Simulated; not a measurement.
# Si4Ir4Ca2, a composed functional: a self-consistent calculation at fixed positions

Program: an electronic-structure code (development build), plane waves with its own PAW datasets. The cell is a known structure type with other elements put in, at an estimated volume. It was generated, and needn't be a real material.

## Input

Lengths are in Å, energies in eV and positions fractional. Keys for the starting density, mixing and convergence are left out.

```yaml
crystal:
  lattice:
    - [0.0, 5.029453, 3.193054]
    - [0.0, -5.029453, 3.193054]
    - [5.828124, 0.0, -3.193054]
  atoms:
    - { symbol: Si, position: [0.3202, 0.6798, 0.0] }
    - { symbol: Si, position: [0.6798, 0.3202, 0.0] }
    - { symbol: Si, position: [0.4298, 0.5702, 0.5] }
    - { symbol: Si, position: [0.0702, 0.9298, 0.5] }
    - { symbol: Ir, position: [0.371, 0.371, 0.742] }
    - { symbol: Ir, position: [0.629, 0.629, 0.258] }
    - { symbol: Ir, position: [0.379, 0.879, 0.758] }
    - { symbol: Ir, position: [0.121, 0.621, 0.242] }
    - { symbol: Ca, position: [0.0, 0.0, 0.0] }
    - { symbol: Ca, position: [0.75, 0.25, 0.5] }
kpoints:
  mp_grid: { grid: [4, 4, 3], shift: [0.5, 0.5, 0.5] }
magnetization:
  spin_polarized: false
scf:
  occupations: { method: gaussian, width: 0.2352 }
  lower_state_search: "off"
hamiltonian:
  pseudopotentials: { kind: paw }
  xc: { exchange: { b88: 0.36, slater: 0.64 }, correlation: lda }
basis:
  ecutwfc: 420
```

## Result

- Free energy: -53333.1664 eV per cell, -5333.3166 eV per atom (its zero depends on the PAW datasets)
- Energy extrapolated to zero smearing: -53333.1130 eV per cell
- Valence electrons: 104
- k-points at the start of the run: 16
- Spin: not polarised

Electrons near each atom are the smooth valence density's integral over a sphere (radii in Å: Si 1.40, Ir 1.40, Ca 1.40). The spheres may overlap, only waves up to 11 Å⁻¹ are summed, and the values aren't ionic charges.

| Atom | Electrons |
|---|---|
| Si 1 | 4.27 |
| Si 2 | 4.27 |
| Si 3 | 4.27 |
| Si 4 | 4.27 |
| Ir 5 | 16.43 |
| Ir 6 | 16.43 |
| Ir 7 | 16.43 |
| Ir 8 | 16.43 |
| Ca 9 | 8.38 |
| Ca 10 | 8.38 |

Long-wave Fourier components of the smooth valence density, as its integral over the cell times exp(-iG·r), in electrons:

| h k l | d, Å | Re | Im |
|---|---|---|---|
| 0 1 0 | 4.893 | -13.5 | 13.5 |
| 0 1 -1 | 4.893 | -13.5 | -13.5 |
| 1 0 0 | 4.893 | -13.5 | -13.5 |
| 1 0 -1 | 4.893 | -13.5 | 13.5 |
| 1 -1 1 | 3.808 | 6.06 | 0.00 |
| 1 -1 -1 | 3.808 | 6.06 | 0.00 |
| 0 1 1 | 3.152 | 20.7 | 20.7 |
| 0 1 -2 | 3.152 | 20.7 | -20.7 |
| 1 0 1 | 3.152 | 20.7 | -20.7 |
| 1 0 -2 | 3.152 | 20.7 | 20.7 |
| 0 0 2 | 2.914 | -23.5 | 0.00 |
| 1 -2 0 | 2.877 | -6.04 | 6.04 |
| 1 -2 1 | 2.877 | -6.04 | -6.04 |
| 2 -1 0 | 2.877 | -6.04 | 6.04 |

This state isn't known to be the ground state.
